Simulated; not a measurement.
# Ge2Hg2S8Li4, r2SCAN: a self-consistent calculation at fixed positions

Program: an electronic-structure code (development build), plane waves with its own PAW datasets. The cell is a known structure type with other elements put in, at an estimated volume. It was generated, and needn't be a real material.

## Input

Lengths are in Å, energies in eV and positions fractional. Keys for the starting density, mixing and convergence are left out.

```yaml
crystal:
  lattice:
    - [6.485645, 0.0, 0.0]
    - [0.0, 6.811336, 0.0]
    - [-0.099858, 0.0, 8.172998]
  atoms:
    - { symbol: Ge, position: [0.8108, 0.3221, 0.0222] }
    - { symbol: Ge, position: [0.3108, 0.6779, 0.5222] }
    - { symbol: Hg, position: [0.3098, 0.1776, 0.7667] }
    - { symbol: Hg, position: [0.8098, 0.8224, 0.2667] }
    - { symbol: S, position: [0.1709, 0.3152, 0.0132] }
    - { symbol: S, position: [0.6709, 0.6848, 0.5132] }
    - { symbol: S, position: [0.6824, 0.1812, 0.7831] }
    - { symbol: S, position: [0.1824, 0.8188, 0.2831] }
    - { symbol: S, position: [0.6945, 0.648, 0.0291] }
    - { symbol: S, position: [0.1945, 0.352, 0.5291] }
    - { symbol: S, position: [0.6965, 0.1572, 0.2561] }
    - { symbol: S, position: [0.1965, 0.8428, 0.7561] }
    - { symbol: Li, position: [0.307, 0.173, 0.287] }
    - { symbol: Li, position: [0.807, 0.827, 0.787] }
    - { symbol: Li, position: [0.314, 0.672, 0.995] }
    - { symbol: Li, position: [0.814, 0.328, 0.495] }
kpoints:
  mp_grid: { grid: [3, 3, 3], shift: [0.0, 0.5, 0.5] }
magnetization:
  spin_polarized: false
scf:
  occupations: { method: fermi_dirac }
  lower_state_search: "off"
hamiltonian:
  pseudopotentials: { kind: paw }
  xc: r2scan
basis:
  ecutwfc: 500
```

## Result

- Free energy: -44340.4531 eV per cell, -2771.2783 eV per atom (its zero depends on the PAW datasets)
- Energy extrapolated to zero smearing: -44340.4531 eV per cell
- Valence electrons: 128
- k-points at the start of the run: 10
- Spin: not polarised

Electrons near each atom are the smooth valence density's integral over a sphere (radii in Å: Ge 1.40, Hg 1.40, S 1.32, Li 1.40). The spheres may overlap, only waves up to 11 Å⁻¹ are summed, and the values aren't ionic charges.

| Atom | Electrons |
|---|---|
| Ge 1 | 12.94 |
| Ge 2 | 12.94 |
| Hg 3 | 18.83 |
| Hg 4 | 18.83 |
| S 5 | 5.37 |
| S 6 | 5.37 |
| S 7 | 5.36 |
| S 8 | 5.36 |
| S 9 | 5.40 |
| S 10 | 5.40 |
| S 11 | 5.39 |
| S 12 | 5.39 |
| Li 13 | 2.66 |
| Li 14 | 2.66 |
| Li 15 | 2.66 |
| Li 16 | 2.66 |

Long-wave Fourier components of the smooth valence density, as its integral over the cell times exp(-iG·r), in electrons:

| h k l | d, Å | Re | Im |
|---|---|---|---|
| 0 1 0 | 6.811 | 4.35 | 0.00 |
| 0 1 1 | 5.232 | 23.9 | -21.9 |
| 0 1 -1 | 5.232 | -23.9 | -21.9 |
| 1 0 -1 | 5.111 | -24.4 | 29.3 |
| 1 0 1 | 5.050 | 37.5 | 4.75 |
| 1 1 0 | 4.697 | -7.38 | 2.17 |
| 1 -1 0 | 4.697 | 7.38 | -2.17 |
| 1 1 -1 | 4.088 | -13.1 | -5.17 |
| 1 -1 -1 | 4.088 | -13.1 | -5.17 |
| 0 0 2 | 4.087 | -8.31 | 2.19 |
| 1 1 1 | 4.057 | 6.46 | -12.7 |
| 1 -1 1 | 4.057 | 6.46 | -12.7 |
| 0 1 2 | 3.504 | -36.8 | 9.02 |
| 0 1 -2 | 3.504 | -36.8 | -9.02 |

This state isn't known to be the ground state.
